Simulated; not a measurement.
# Co6MgP4, r2SCAN +U: a self-consistent calculation at fixed positions

Program: an electronic-structure code (development build), plane waves with its own PAW datasets. The cell is strained, with displaced atoms. It was generated, and needn't be a real material.

## Input

Lengths are in Å, energies in eV and positions fractional. Keys for the starting density, mixing and convergence are left out.

```yaml
crystal:
  lattice:
    - [3.30399, 5.821327, -0.028433]
    - [-3.348938, 5.847278, 0.002598]
    - [-0.01587, -0.007629, 3.390744]
  atoms:
    - { symbol: Co, position: [0.52848, 0.913693, 0.078911] }
    - { symbol: Co, position: [0.916054, 0.515641, 0.997589] }
    - { symbol: Co, position: [0.513851, 0.597404, 0.968017] }
    - { symbol: Co, position: [0.240389, 0.590678, 0.48291] }
    - { symbol: Co, position: [0.59022, 0.201238, 0.55034] }
    - { symbol: Co, position: [0.178287, 0.211069, 0.47385] }
    - { symbol: Mg, position: [0.013347, 0.9893, 0.99442] }
    - { symbol: P, position: [0.771786, 0.392639, 0.502738] }
    - { symbol: P, position: [0.381854, 0.798329, 0.475713] }
    - { symbol: P, position: [0.837383, 0.839909, 0.534493] }
    - { symbol: P, position: [0.368861, 0.327428, 0.946845] }
kpoints:
  mp_grid: { grid: [3, 3, 5], shift: [0.5, 0.0, 0.0] }
magnetization:
  spin_polarized: false
scf:
  occupations: { method: fermi_dirac }
  lower_state_search: "off"
hamiltonian:
  pseudopotentials: { kind: paw }
  xc: r2scan
  hubbard:
    projectors: all-electron-ortho-atomic
    sites: [{ species: Co, l: d, u_eff: 4.08 }]
basis:
  ecutwfc: 500
```

## Result

- Free energy: -35736.0173 eV per cell, -3248.7288 eV per atom (its zero depends on the PAW datasets)
- Energy extrapolated to zero smearing: -35735.9227 eV per cell
- Valence electrons: 132
- k-points at the start of the run: 23
- Spin: not polarised

Electrons near each atom are the smooth valence density's integral over a sphere (radii in Å: Co 1.39, Mg 1.40, P 1.39). The spheres may overlap, only waves up to 11 Å⁻¹ are summed, and the values aren't ionic charges.

| Atom | Electrons |
|---|---|
| Co 1 | 17.30 |
| Co 2 | 16.93 |
| Co 3 | 17.94 |
| Co 4 | 17.48 |
| Co 5 | 17.85 |
| Co 6 | 16.94 |
| Mg 7 | 9.04 |
| P 8 | 5.07 |
| P 9 | 5.97 |
| P 10 | 4.90 |
| P 11 | 5.71 |

Eigenvalues of the Hubbard occupation matrices (for one spin):

- Co 1 3d: 0.62 0.73 0.82 0.91 0.95
- Co 2 3d: 0.57 0.72 0.87 0.89 0.96
- Co 3 3d: 0.70 0.73 0.82 0.88 0.93
- Co 4 3d: 0.73 0.77 0.84 0.86 0.90
- Co 5 3d: 0.70 0.80 0.83 0.86 0.90
- Co 6 3d: 0.63 0.79 0.85 0.88 0.93

Long-wave Fourier components of the smooth valence density, as its integral over the cell times exp(-iG·r), in electrons:

| h k l | d, Å | Re | Im |
|---|---|---|---|
| 1 1 0 | 5.834 | -7.71 | -3.24 |
| 0 1 0 | 5.799 | -12.3 | -1.33 |
| 1 0 0 | 5.760 | -16.9 | -8.34 |
| 0 0 1 | 3.391 | 1.87 | -1.74 |
| 1 2 0 | 3.369 | -0.76 | 10.4 |
| 2 1 0 | 3.346 | -6.85 | -8.13 |
| 1 -1 0 | 3.326 | -6.22 | 10.6 |
| 1 1 -1 | 2.937 | -0.88 | -37.9 |
| 1 0 -1 | 2.935 | 2.31 | 23.4 |
| 0 1 1 | 2.935 | 1.50 | 22.3 |
| 1 1 1 | 2.926 | -11.8 | -19.6 |
| 0 1 -1 | 2.919 | -7.63 | 33.3 |
| 2 2 0 | 2.917 | 7.13 | 29.5 |
| 1 0 1 | 2.909 | -7.01 | 22.4 |

This state isn't known to be the ground state.
